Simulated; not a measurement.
# O8V2Yb2, a composed functional: a self-consistent calculation at fixed positions

Program: an electronic-structure code (development build), plane waves with its own PAW datasets. The cell is strained, with displaced atoms. It was generated, and needn't be a real material.

## Input

Lengths are in Å, energies in eV and positions fractional. Keys for the starting density, mixing and convergence are left out.

```yaml
crystal:
  lattice:
    - [-3.56635462, 3.50319046, 3.16583723]
    - [3.5675893, -3.54416419, 3.21353342]
    - [3.69496886, 3.67277843, -3.2121382]
  atoms:
    - { symbol: O, position: [0.54124472, 0.35037215, 0.19621545] }
    - { symbol: O, position: [0.10282037, 0.40860754, 0.30956902] }
    - { symbol: O, position: [0.15832859, 0.34801527, 0.80838401] }
    - { symbol: O, position: [0.09541237, 0.78644641, 0.68641045] }
    - { symbol: O, position: [0.21562887, 0.9066824, 0.31982835] }
    - { symbol: O, position: [0.64906333, 0.46634047, 0.80907744] }
    - { symbol: O, position: [0.59416488, 0.90299656, 0.69748336] }
    - { symbol: O, position: [0.65214055, 0.84403299, 0.19186805] }
    - { symbol: V, position: [0.49798601, 0.50221562, 0.00017198] }
    - { symbol: V, position: [0.25230728, 0.74922544, 0.50777078] }
    - { symbol: Yb, position: [0.99843616, 0.99435086, 0.99694224] }
    - { symbol: Yb, position: [0.75040534, 0.24923455, 0.49727276] }
kpoints:
  mp_grid: { grid: [4, 4, 4], shift: [0.5, 0.5, 0.0] }
magnetization:
  spin_polarized: false
scf:
  occupations: { method: fermi_dirac }
  lower_state_search: "off"
hamiltonian:
  pseudopotentials: { kind: paw }
  xc: { exchange: b88, correlation: none }
basis:
  ecutwfc: 420
```

## Result

- Free energy: -37714.9830 eV per cell, -3142.9152 eV per atom (its zero depends on the PAW datasets)
- Energy extrapolated to zero smearing: -37714.6663 eV per cell
- Valence electrons: 122
- k-points at the start of the run: 32
- Spin: not polarised

Electrons near each atom are the smooth valence density's integral over a sphere (radii in Å: O 0.95, V 1.40, Yb 1.40). The spheres may overlap, only waves up to 11 Å⁻¹ are summed, and the values aren't ionic charges.

| Atom | Electrons |
|---|---|
| O 1 | 5.72 |
| O 2 | 5.72 |
| O 3 | 5.78 |
| O 4 | 5.77 |
| O 5 | 5.73 |
| O 6 | 5.73 |
| O 7 | 5.77 |
| O 8 | 5.74 |
| V 9 | 15.21 |
| V 10 | 15.35 |
| Yb 11 | 21.85 |
| Yb 12 | 21.85 |

Long-wave Fourier components of the smooth valence density, as its integral over the cell times exp(-iG·r), in electrons:

| h k l | d, Å | Re | Im |
|---|---|---|---|
| 0 0 1 | 5.195 | -0.51 | 0.62 |
| 1 -1 0 | 5.013 | 0.39 | 0.25 |
| 0 1 -1 | 4.797 | 7.67 | 7.04 |
| 0 1 0 | 4.793 | 6.56 | -5.65 |
| 1 0 -1 | 4.790 | 5.69 | -6.58 |
| 1 0 0 | 4.736 | 6.21 | 6.60 |
| 1 -1 -1 | 3.630 | 59.5 | -0.14 |
| 1 -1 1 | 3.586 | 58.9 | 0.49 |
| 1 1 -1 | 3.189 | -0.35 | 0.41 |
| 1 0 -2 | 2.927 | 3.77 | 1.54 |
| 0 1 -2 | 2.917 | 1.16 | -2.12 |
| 0 1 1 | 2.915 | 0.97 | 3.09 |
| 1 0 1 | 2.891 | 2.58 | -1.08 |
| 1 -2 0 | 2.863 | 1.56 | -3.26 |

This state isn't known to be the ground state.
